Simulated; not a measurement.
# OCPH5, r2SCAN: a self-consistent calculation at fixed positions

Program: an electronic-structure code (development build), plane waves with its own PAW datasets. The system is an isolated atom, molecule or cluster in a periodic box.

## Input

Lengths are in Å, energies in eV and positions fractional. Keys for the starting density, mixing and convergence are left out.

```yaml
crystal:
  lattice:
    - [11.104954, 0.0, 0.0]
    - [0.0, 10.374164, 0.0]
    - [0.0, 0.0, 11.459049]
  atoms:
    - { symbol: O, position: [0.453320698, 0.431506343, 0.363342279] }
    - { symbol: C, position: [0.481387159, 0.544065945, 0.431402412] }
    - { symbol: P, position: [0.531361822, 0.485128939, 0.577465417] }
    - { symbol: H, position: [0.3749279, 0.401339052, 0.374098735] }
    - { symbol: H, position: [0.397751297, 0.59076072, 0.441981762] }
    - { symbol: H, position: [0.547256491, 0.598660948, 0.392854855] }
    - { symbol: H, position: [0.448373928, 0.549484303, 0.636657721] }
    - { symbol: H, position: [0.6250721, 0.564111294, 0.582482078] }
kpoints:
  mp_grid: { grid: [1, 1, 1], shift: [0.0, 0.0, 0.0] }
magnetization:
  spin_polarized: false
scf:
  occupations: { method: gaussian, width: 0.0375 }
  lower_state_search: "off"
hamiltonian:
  pseudopotentials: { kind: paw }
  xc: r2scan
basis:
  ecutwfc: 500
```

## Result

- Free energy: -1657.8054 eV per cell, -207.2257 eV per atom (its zero depends on the PAW datasets)
- Energy extrapolated to zero smearing: -1657.8054 eV per cell
- Valence electrons: 20
- k-points at the start of the run: 1
- Spin: not polarised

Electrons near each atom are the smooth valence density's integral over a sphere (radii in Å: O 0.95, C 1.06, P 1.39, H 0.66). The spheres may overlap, only waves up to 11 Å⁻¹ are summed, and the values aren't ionic charges.

| Atom | Electrons |
|---|---|
| O 1 | 6.01 |
| C 2 | 4.72 |
| P 3 | 5.32 |
| H 4 | 1.15 |
| H 5 | 0.94 |
| H 6 | 0.97 |
| H 7 | 0.83 |
| H 8 | 0.82 |

Long-wave Fourier components of the smooth valence density, as its integral over the cell times exp(-iG·r), in electrons:

| h k l | d, Å | Re | Im |
|---|---|---|---|
| 0 0 1 | 11.459 | -15.2 | -4.29 |
| 1 0 0 | 11.105 | -18.1 | -1.72 |
| 0 1 0 | 10.374 | -17.7 | -0.79 |
| 1 0 1 | 7.975 | 11.3 | 5.06 |
| 1 0 -1 | 7.975 | 16.1 | -3.03 |
| 0 1 1 | 7.691 | 12.0 | 3.71 |
| 0 1 -1 | 7.691 | 14.9 | -3.57 |
| 1 1 0 | 7.581 | 15.2 | 2.24 |
| 1 -1 0 | 7.581 | 16.8 | 0.69 |
| 1 1 1 | 6.322 | -8.30 | -3.77 |
| 1 1 -1 | 6.322 | -15.1 | 1.84 |
| 1 -1 1 | 6.322 | -11.8 | -4.82 |
| 1 -1 -1 | 6.322 | -13.4 | 3.35 |
| 0 0 2 | 5.729 | 4.58 | 5.44 |

This state isn't known to be the ground state.
